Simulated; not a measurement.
# Ge2Ba2Ga2H2, r2SCAN: a self-consistent calculation at fixed positions

Program: an electronic-structure code (development build), plane waves with its own PAW datasets. The cell is strained, with displaced atoms. It was generated, and needn't be a real material.

## Input

Lengths are in Å, energies in eV and positions fractional. Keys for the starting density, mixing and convergence are left out.

```yaml
crystal:
  lattice:
    - [6.403756, 3.761607, -0.074841]
    - [-2.130924, 3.755266, -0.077713]
    - [0.001719, -0.106446, 5.141288]
  atoms:
    - { symbol: Ge, position: [0.163525, 0.507278, 0.445827] }
    - { symbol: Ge, position: [0.665044, 0.997509, 0.442678] }
    - { symbol: Ba, position: [0.997238, 0.000694, 0.992259] }
    - { symbol: Ba, position: [0.502631, 0.505436, 0.0061] }
    - { symbol: Ga, position: [0.327571, 0.003434, 0.544544] }
    - { symbol: Ga, position: [0.834673, 0.498241, 0.531818] }
    - { symbol: H, position: [0.336104, 0.004472, 0.872517] }
    - { symbol: H, position: [0.82853, 0.489132, 0.875304] }
kpoints:
  mp_grid: { grid: [3, 4, 4], shift: [0.5, 0.0, 0.5] }
magnetization:
  spin_polarized: false
scf:
  occupations: { method: fermi_dirac }
  lower_state_search: "off"
hamiltonian:
  pseudopotentials: { kind: paw }
  xc: r2scan
basis:
  ecutwfc: 500
```

## Result

- Free energy: -28151.9405 eV per cell, -3518.9926 eV per atom (its zero depends on the PAW datasets)
- Energy extrapolated to zero smearing: -28151.9391 eV per cell
- Valence electrons: 76
- k-points at the start of the run: 24
- Spin: not polarised

Electrons near each atom are the smooth valence density's integral over a sphere (radii in Å: Ge 1.40, Ba 1.40, Ga 1.40, H 0.66). The spheres may overlap, only waves up to 11 Å⁻¹ are summed, and the values aren't ionic charges.

| Atom | Electrons |
|---|---|
| Ge 1 | 13.10 |
| Ge 2 | 13.08 |
| Ba 3 | 7.41 |
| Ba 4 | 7.40 |
| Ga 5 | 12.23 |
| Ga 6 | 12.21 |
| H 7 | 0.70 |
| H 8 | 0.69 |

Long-wave Fourier components of the smooth valence density, as its integral over the cell times exp(-iG·r), in electrons:

| h k l | d, Å | Re | Im |
|---|---|---|---|
| 1 0 0 | 7.425 | 0.54 | 0.11 |
| 0 0 1 | 5.138 | -30.2 | -1.68 |
| 0 1 0 | 4.315 | 0.01 | 0.44 |
| 1 0 -1 | 4.265 | -1.62 | 0.04 |
| 1 0 1 | 4.187 | 0.32 | 0.51 |
| 1 1 0 | 3.754 | -12.2 | -0.26 |
| 2 0 0 | 3.712 | -12.3 | -0.65 |
| 1 -1 0 | 3.708 | -12.6 | -0.30 |
| 0 1 -1 | 3.364 | -0.13 | -1.14 |
| 0 1 1 | 3.248 | 0.57 | 0.67 |
| 1 1 -1 | 3.093 | 14.1 | -2.37 |
| 2 0 -1 | 3.038 | 35.0 | 1.57 |
| 1 -1 1 | 3.037 | 35.2 | 0.12 |
| 2 0 1 | 2.981 | 13.5 | 2.33 |

This state isn't known to be the ground state.
